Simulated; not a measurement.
# TbO4IBi2, a composed functional: a self-consistent calculation at fixed positions

Program: an electronic-structure code (development build), plane waves with its own PAW datasets. The cell is a known structure type with other elements put in, then strained and with its atoms displaced. It was generated, and needn't be a real material.

## Input

Lengths are in Å, energies in eV and positions fractional. Keys for the starting density, mixing and convergence are left out.

```yaml
crystal:
  lattice:
    - [3.952347, -0.063831, 0.059591]
    - [-0.063831, 4.024793, 0.10497]
    - [0.140636, 0.24773, 9.17238]
  atoms:
    - { symbol: Tb, position: [0.980995, 0.034386, 0.990517] }
    - { symbol: O, position: [0.501489, 0.988906, 0.843408] }
    - { symbol: O, position: [0.014183, 0.500535, 0.835912] }
    - { symbol: O, position: [0.477316, 0.988236, 0.190543] }
    - { symbol: O, position: [0.973242, 0.526983, 0.169502] }
    - { symbol: I, position: [0.940916, 0.954665, 0.505576] }
    - { symbol: Bi, position: [0.569399, 0.52093, 0.697334] }
    - { symbol: Bi, position: [0.511954, 0.507115, 0.271844] }
kpoints:
  mp_grid: { grid: [5, 5, 2], shift: [0.0, 0.5, 0.0] }
magnetization:
  spin_polarized: false
scf:
  occupations: { method: fermi_dirac, width: 0.0258 }
  lower_state_search: standard
hamiltonian:
  pseudopotentials: { kind: paw }
  xc: { exchange: r2scan, correlation: pbesol }
basis:
  ecutwfc: 500
```

## Result

- Free energy: -44636.0571 eV per cell, -5579.5071 eV per atom (its zero depends on the PAW datasets)
- Energy extrapolated to zero smearing: -44636.0571 eV per cell
- Valence electrons: 90
- k-points at the start of the run: 26
- Spin: not polarised

Electrons near each atom are the smooth valence density's integral over a sphere (radii in Å: Tb 1.40, O 0.95, I 1.40, Bi 1.40). The spheres may overlap, only waves up to 11 Å⁻¹ are summed, and the values aren't ionic charges.

| Atom | Electrons |
|---|---|
| Tb 1 | 16.59 |
| O 2 | 5.66 |
| O 3 | 5.69 |
| O 4 | 5.75 |
| O 5 | 5.75 |
| I 6 | 15.25 |
| Bi 7 | 12.64 |
| Bi 8 | 12.93 |

Long-wave Fourier components of the smooth valence density, as its integral over the cell times exp(-iG·r), in electrons:

| h k l | d, Å | Re | Im |
|---|---|---|---|
| 0 0 1 | 9.159 | 6.65 | 0.32 |
| 0 0 2 | 4.580 | -2.73 | -1.30 |
| 0 1 0 | 4.019 | 5.72 | 3.93 |
| 1 0 0 | 3.949 | 6.28 | 10.7 |
| 0 1 1 | 3.755 | 5.75 | -4.70 |
| 1 0 1 | 3.669 | 3.78 | -1.32 |
| 0 1 -1 | 3.609 | 5.46 | -6.89 |
| 1 0 -1 | 3.586 | 9.38 | -6.81 |
| 0 1 2 | 3.105 | 36.6 | 2.73 |
| 0 0 3 | 3.053 | -6.69 | 9.53 |
| 1 0 2 | 3.039 | 37.4 | 4.14 |
| 1 0 -2 | 2.945 | 31.4 | 0.33 |
| 0 1 -2 | 2.943 | 31.7 | -5.46 |
| 1 -1 0 | 2.865 | 17.3 | 1.01 |

This state isn't known to be the ground state.
